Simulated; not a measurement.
# Ag4Pd2O8, a composed functional: a self-consistent calculation at fixed positions

Program: an electronic-structure code (development build), plane waves with its own PAW datasets. The cell is a known structure type with other elements put in, then strained and with its atoms displaced. It was generated, and needn't be a real material.

## Input

Lengths are in Å, energies in eV and positions fractional. Keys for the starting density, mixing and convergence are left out.

```yaml
crystal:
  lattice:
    - [0.017667, 4.472946, 4.387927]
    - [4.478825, 0.009309, 4.396285]
    - [4.551187, 4.553667, -0.063054]
  atoms:
    - { symbol: Ag, position: [0.494005, 0.508971, 0.502229] }
    - { symbol: Ag, position: [0.986312, 0.492961, 0.512893] }
    - { symbol: Ag, position: [0.502145, 0.497652, 0.992982] }
    - { symbol: Ag, position: [0.493423, 0.004554, 0.514494] }
    - { symbol: Pd, position: [0.126103, 0.130937, 0.117739] }
    - { symbol: Pd, position: [0.870439, 0.864662, 0.886771] }
    - { symbol: O, position: [0.226362, 0.221603, 0.232283] }
    - { symbol: O, position: [0.195019, 0.771255, 0.768433] }
    - { symbol: O, position: [0.227543, 0.222197, 0.810819] }
    - { symbol: O, position: [0.770406, 0.189534, 0.781267] }
    - { symbol: O, position: [0.8067, 0.226781, 0.24357] }
    - { symbol: O, position: [0.778268, 0.760103, 0.767948] }
    - { symbol: O, position: [0.224881, 0.813194, 0.224826] }
    - { symbol: O, position: [0.779204, 0.745064, 0.18911] }
kpoints:
  mp_grid: { grid: [4, 4, 4], shift: [0.0, 0.0, 0.5] }
magnetization:
  spin_polarized: false
scf:
  occupations: { method: fermi_dirac }
  lower_state_search: "off"
hamiltonian:
  pseudopotentials: { kind: paw }
  xc: { exchange: r2scan, correlation: pbe }
basis:
  ecutwfc: 500
```

## Result

- Free energy: -48903.5762 eV per cell, -3493.1126 eV per atom (its zero depends on the PAW datasets)
- Energy extrapolated to zero smearing: -48903.5339 eV per cell
- Valence electrons: 160
- k-points at the start of the run: 32
- Spin: not polarised

Electrons near each atom are the smooth valence density's integral over a sphere (radii in Å: Ag 1.40, Pd 1.40, O 0.95). The spheres may overlap, only waves up to 11 Å⁻¹ are summed, and the values aren't ionic charges.

| Atom | Electrons |
|---|---|
| Ag 1 | 17.90 |
| Ag 2 | 17.91 |
| Ag 3 | 17.90 |
| Ag 4 | 17.91 |
| Pd 5 | 20.90 |
| Pd 6 | 20.56 |
| O 7 | 5.98 |
| O 8 | 5.84 |
| O 9 | 5.92 |
| O 10 | 5.83 |
| O 11 | 5.87 |
| O 12 | 5.89 |
| O 13 | 5.87 |
| O 14 | 5.95 |

Long-wave Fourier components of the smooth valence density, as its integral over the cell times exp(-iG·r), in electrons:

| h k l | d, Å | Re | Im |
|---|---|---|---|
| 0 0 1 | 5.255 | -2.04 | 3.40 |
| 1 1 1 | 5.156 | 3.16 | 0.33 |
| 0 1 0 | 5.144 | -4.73 | -0.07 |
| 1 0 0 | 5.131 | -2.98 | 0.50 |
| 1 0 1 | 4.508 | 1.44 | -1.42 |
| 0 1 1 | 4.505 | 0.08 | -0.22 |
| 1 1 0 | 4.423 | -1.53 | -3.72 |
| 1 1 2 | 3.219 | -25.8 | 5.29 |
| 0 1 -1 | 3.182 | 25.5 | 1.32 |
| 1 0 -1 | 3.175 | 25.5 | 1.65 |
| 1 -1 0 | 3.155 | 25.3 | -2.57 |
| 1 2 1 | 3.137 | -25.1 | -5.90 |
| 2 1 1 | 3.132 | -25.6 | 0.68 |
| 1 0 2 | 2.743 | -40.9 | 0.20 |

This state isn't known to be the ground state.
